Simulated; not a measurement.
# Mo2S4, r2SCAN with spin-orbit coupling: a self-consistent calculation at fixed positions

Program: an electronic-structure code (development build), plane waves with its own PAW datasets. The cell is a known structure type with other elements put in, at an estimated volume. It was generated, and needn't be a real material.

## Input

Lengths are in Å, energies in eV and positions fractional. Keys for the starting density, mixing and convergence are left out.

```yaml
crystal:
  lattice:
    - [1.586187, 2.747356, 0.0]
    - [-1.586187, 2.747356, 0.0]
    - [0.0, 0.0, 12.397937]
  atoms:
    - { symbol: Mo, position: [0.33333, 0.33334, 0.25], spin: 2, spin_axis: [0.0, 0.0, 1.0] }
    - { symbol: Mo, position: [0.66666, 0.66667, 0.75], spin: 2, spin_axis: [0.0, 0.0, 1.0] }
    - { symbol: S, position: [0.33333, 0.33334, 0.6225] }
    - { symbol: S, position: [0.66666, 0.66667, 0.1225] }
    - { symbol: S, position: [0.33333, 0.33334, 0.8775] }
    - { symbol: S, position: [0.66667, 0.66667, 0.3775] }
kpoints:
  mp_grid: { grid: [7, 7, 2], shift: [0.0, 0.0, 0.5] }
magnetization:
  noncollinear: true
  spin_orbit: true
scf:
  occupations: { method: cold, width: 0.0526 }
hamiltonian:
  pseudopotentials: { kind: paw_fr }
  xc: r2scan
basis:
  ecutwfc: 500
```

## Result

- Free energy: -13551.6096 eV per cell, -2258.6016 eV per atom (its zero depends on the PAW datasets)
- Energy extrapolated to zero smearing: -13551.6096 eV per cell
- Valence electrons: 52
- k-points at the start of the run: 8
- Spin: spinor wavefunctions, with every site's spin moment under 0.01 μB

Electrons near each atom are the smooth valence density's integral over a sphere (radii in Å: Mo 1.40, S 1.32). The spheres may overlap, only waves up to 11 Å⁻¹ are summed, and the values aren't ionic charges.

| Atom | Electrons |
|---|---|
| Mo 1 | 12.87 |
| Mo 2 | 12.87 |
| S 3 | 5.47 |
| S 4 | 5.47 |
| S 5 | 5.47 |
| S 6 | 5.47 |

Long-wave Fourier components of the smooth valence density, as its integral over the cell times exp(-iG·r), in electrons:

| h k l | d, Å | Re | Im |
|---|---|---|---|
| 0 0 2 | 6.199 | -23.2 | 0.00 |
| 0 0 4 | 3.099 | 4.97 | 0.00 |
| 0 1 0 | 2.747 | -11.4 | 0.00 |
| 1 0 0 | 2.747 | -11.4 | 0.00 |
| 1 1 0 | 2.747 | -11.4 | 0.00 |
| 0 1 1 | 2.682 | -6.61 | 0.00 |
| 0 1 -1 | 2.682 | 6.61 | 0.00 |
| 1 0 1 | 2.682 | -6.61 | 0.00 |
| 1 0 -1 | 2.682 | 6.61 | 0.00 |
| 1 1 1 | 2.682 | 6.61 | 0.00 |
| 1 1 -1 | 2.682 | -6.61 | 0.00 |
| 0 1 2 | 2.512 | 6.08 | 0.00 |
| 0 1 -2 | 2.512 | 6.08 | 0.00 |
| 1 0 2 | 2.512 | 6.08 | 0.00 |

This state isn't known to be the ground state.
